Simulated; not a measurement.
# BeNa4As2, r2SCAN: a self-consistent calculation at fixed positions

Program: an electronic-structure code (development build), plane waves with its own PAW datasets. The cell is a known structure type with other elements put in, at an estimated volume. It was generated, and needn't be a real material.

## Input

Lengths are in Å, energies in eV and positions fractional. Keys for the starting density, mixing and convergence are left out.

```yaml
crystal:
  lattice:
    - [2.530903, 4.383652, 0.0]
    - [-2.530903, 4.383652, 0.0]
    - [0.0, -2.922432, 7.663057]
  atoms:
    - { symbol: Be, position: [0.0, 0.0, 0.0] }
    - { symbol: Na, position: [0.37615, 0.37615, 0.12845] }
    - { symbol: Na, position: [0.62385, 0.62385, 0.87155] }
    - { symbol: As, position: [0.07985, 0.07985, 0.23955] }
    - { symbol: As, position: [0.92015, 0.92015, 0.76045] }
    - { symbol: Na, position: [0.20833, 0.20833, 0.62499] }
    - { symbol: Na, position: [0.79167, 0.79167, 0.37501] }
kpoints:
  mp_grid: { grid: [4, 4, 3], shift: [0.0, 0.0, 0.5] }
magnetization:
  spin_polarized: false
scf:
  occupations: { method: fermi_dirac, width: 0.1155 }
  lower_state_search: "off"
hamiltonian:
  pseudopotentials: { kind: paw }
  xc: r2scan
basis:
  ecutwfc: 500
```

## Result

- Free energy: -15779.7875 eV per cell, -2254.2554 eV per atom (its zero depends on the PAW datasets)
- Energy extrapolated to zero smearing: -15779.7870 eV per cell
- Valence electrons: 68
- k-points at the start of the run: 17
- Spin: not polarised

Electrons near each atom are the smooth valence density's integral over a sphere (radii in Å: Be 1.31, Na 1.40, As 1.40). The spheres may overlap, only waves up to 11 Å⁻¹ are summed, and the values aren't ionic charges.

| Atom | Electrons |
|---|---|
| Be 1 | 3.03 |
| Na 2 | 8.25 |
| Na 3 | 8.25 |
| As 4 | 14.33 |
| As 5 | 14.33 |
| Na 6 | 8.24 |
| Na 7 | 8.24 |

Long-wave Fourier components of the smooth valence density, as its integral over the cell times exp(-iG·r), in electrons:

| h k l | d, Å | Re | Im |
|---|---|---|---|
| 0 0 1 | 7.663 | 3.23 | 0.00 |
| 0 1 0 | 4.306 | 16.0 | 0.00 |
| 1 1 -1 | 4.306 | 16.0 | 0.00 |
| 1 0 0 | 4.306 | 16.0 | 0.00 |
| 0 1 -1 | 4.096 | 1.48 | 0.00 |
| 1 1 0 | 4.096 | 1.48 | 0.00 |
| 1 0 -1 | 4.096 | 1.48 | 0.00 |
| 0 0 2 | 3.832 | -23.1 | 0.00 |
| 0 1 1 | 3.486 | -15.6 | 0.00 |
| 1 1 -2 | 3.486 | -15.6 | 0.00 |
| 1 0 1 | 3.486 | -15.6 | 0.00 |
| 0 1 -2 | 3.173 | 6.85 | 0.00 |
| 1 1 1 | 3.173 | 6.85 | 0.00 |
| 1 0 -2 | 3.173 | 6.85 | 0.00 |

This state isn't known to be the ground state.
